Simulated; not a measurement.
# Ru8S4, PBE: a self-consistent calculation at fixed positions

Program: an electronic-structure code (development build), plane waves with its own PAW datasets. The cell is a known structure type with other elements put in, then strained and with its atoms displaced. It was generated, and needn't be a real material.

## Input

Lengths are in Å, energies in eV and positions fractional. Keys for the starting density, mixing and convergence are left out.

```yaml
crystal:
  lattice:
    - [6.242399, -0.000596, -0.003505]
    - [-0.000372, 3.897842, -0.003262]
    - [-0.004274, -0.006367, 7.61635]
  atoms:
    - { symbol: Ru, position: [0.048562, 0.247502, 0.195567] }
    - { symbol: Ru, position: [0.455186, 0.728861, 0.681734] }
    - { symbol: Ru, position: [0.538737, 0.24827, 0.32179] }
    - { symbol: Ru, position: [0.93866, 0.748883, 0.835657] }
    - { symbol: Ru, position: [0.182295, 0.268207, 0.586471] }
    - { symbol: Ru, position: [0.350377, 0.750353, 0.090174] }
    - { symbol: Ru, position: [0.673597, 0.256619, 0.907219] }
    - { symbol: Ru, position: [0.832941, 0.747027, 0.438853] }
    - { symbol: S, position: [0.245192, 0.242947, 0.901386] }
    - { symbol: S, position: [0.252308, 0.812717, 0.390833] }
    - { symbol: S, position: [0.746185, 0.204549, 0.615978] }
    - { symbol: S, position: [0.795591, 0.794252, 0.120268] }
kpoints:
  mp_grid: { grid: [3, 5, 3], shift: [0.5, 0.0, 0.5] }
magnetization:
  spin_polarized: false
scf:
  occupations: { method: fermi_dirac }
  lower_state_search: "off"
hamiltonian:
  pseudopotentials: { kind: paw }
  xc: pbe
basis:
  ecutwfc: 420
```

## Result

- Free energy: -50632.7660 eV per cell, -4219.3972 eV per atom (its zero depends on the PAW datasets)
- Energy extrapolated to zero smearing: -50632.5114 eV per cell
- Valence electrons: 152
- k-points at the start of the run: 23
- Spin: not polarised

Electrons near each atom are the smooth valence density's integral over a sphere (radii in Å: Ru 1.40, S 1.32). The spheres may overlap, only waves up to 11 Å⁻¹ are summed, and the values aren't ionic charges.

| Atom | Electrons |
|---|---|
| Ru 1 | 15.00 |
| Ru 2 | 14.96 |
| Ru 3 | 14.92 |
| Ru 4 | 15.04 |
| Ru 5 | 15.13 |
| Ru 6 | 15.08 |
| Ru 7 | 15.18 |
| Ru 8 | 15.15 |
| S 9 | 5.43 |
| S 10 | 5.58 |
| S 11 | 5.63 |
| S 12 | 5.52 |

Long-wave Fourier components of the smooth valence density, as its integral over the cell times exp(-iG·r), in electrons:

| h k l | d, Å | Re | Im |
|---|---|---|---|
| 0 0 1 | 7.616 | -1.48 | 0.82 |
| 1 0 0 | 6.242 | -1.39 | 0.86 |
| 1 0 -1 | 4.831 | 3.80 | 2.37 |
| 1 0 1 | 4.825 | -3.56 | 0.44 |
| 0 1 0 | 3.898 | 0.23 | -0.28 |
| 0 0 2 | 3.808 | -3.60 | 0.92 |
| 0 1 -1 | 3.472 | 10.5 | 4.30 |
| 0 1 1 | 3.467 | -9.24 | -2.05 |
| 1 -1 0 | 3.307 | 3.77 | 0.97 |
| 1 1 0 | 3.306 | -1.53 | 1.41 |
| 1 0 -2 | 3.253 | 30.9 | -0.07 |
| 1 0 2 | 3.249 | -27.2 | 4.08 |
| 2 0 0 | 3.121 | 1.87 | 5.67 |
| 1 1 -1 | 3.035 | 19.1 | -1.25 |

This state isn't known to be the ground state.
